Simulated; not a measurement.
# Tb2Bi2, r2SCAN +U: a self-consistent calculation at fixed positions

Program: an electronic-structure code (development build), plane waves with its own PAW datasets. The cell matches entry 9008734 of the Crystallography Open Database, at 0.965 times its volume per atom.

## Input

Lengths are in Å, energies in eV and positions fractional. Keys for the starting density, mixing and convergence are left out.

```yaml
crystal:
  lattice:
    - [0.0, 6.20600758, 6.20600758]
    - [3.10300379, 0.0, 3.10300379]
    - [3.10300379, 3.10300379, 0.0]
  atoms:
    - { symbol: Tb, position: [0.0, 0.0, 0.0] }
    - { symbol: Tb, position: [0.5, 0.0, 0.0] }
    - { symbol: Bi, position: [0.25, 0.5, 0.5] }
    - { symbol: Bi, position: [0.75, 0.5, 0.5] }
kpoints:
  mp_grid: { grid: [3, 5, 5], shift: [0.5, 0.0, 0.0] }
magnetization:
  spin_polarized: true
scf:
  occupations: { method: methfessel_paxton, width: 0.1099 }
hamiltonian:
  pseudopotentials: { kind: paw }
  xc: r2scan
  hubbard:
    projectors: all-electron-ortho-atomic
    sites: [{ species: Tb, l: f, u_eff: 2.14 }]
basis:
  ecutwfc: 500
```

## Result

- Free energy: -44740.0464 eV per cell, -11185.0116 eV per atom (its zero depends on the PAW datasets)
- Energy extrapolated to zero smearing: -44740.0468 eV per cell
- Valence electrons: 68
- k-points at the start of the run: 38 (the crystal's symmetry wasn't imposed)
- Spin: collinear
- Total spin moment of the cell: about 0.0 μB

Electrons near each atom are the smooth valence density's integral over a sphere (radii in Å: Tb 1.40, Bi 1.40). The spheres may overlap, only waves up to 11 Å⁻¹ are summed, and the values aren't ionic charges. The spin moments are the program's own, from other spheres that don't overlap.

| Atom | Electrons | Spin moment, μB |
|---|---|---|
| Tb 1 | 16.68 | -6.08 |
| Tb 2 | 16.68 | 6.08 |
| Bi 3 | 13.17 | 0.00 |
| Bi 4 | 13.17 | 0.00 |

Long-wave Fourier components of the smooth valence density, as its integral over the cell times exp(-iG·r), in electrons:

| h k l | d, Å | Re | Im |
|---|---|---|---|
| 0 0 1 | 3.583 | 6.94 | 0.00 |
| 0 1 0 | 3.583 | 6.94 | 0.00 |
| 2 0 0 | 3.583 | 6.95 | 0.00 |
| 2 1 1 | 3.583 | 6.94 | 0.00 |
| 0 1 1 | 3.103 | 39.9 | 0.00 |
| 2 0 1 | 3.103 | 39.9 | 0.00 |
| 2 1 0 | 3.103 | 39.9 | 0.00 |
| 0 1 -1 | 2.194 | 27.2 | 0.00 |
| 2 0 -1 | 2.194 | 27.2 | 0.00 |
| 2 1 2 | 2.194 | 27.3 | 0.00 |
| 2 2 1 | 2.194 | 27.3 | 0.00 |
| 2 -1 0 | 2.194 | 27.2 | 0.00 |
| 4 1 1 | 2.194 | 27.2 | 0.00 |
| 2 1 -1 | 1.871 | 6.45 | 0.00 |

This state isn't known to be the ground state. An open f shell has many self-consistent states, and a run often ends in a higher one.
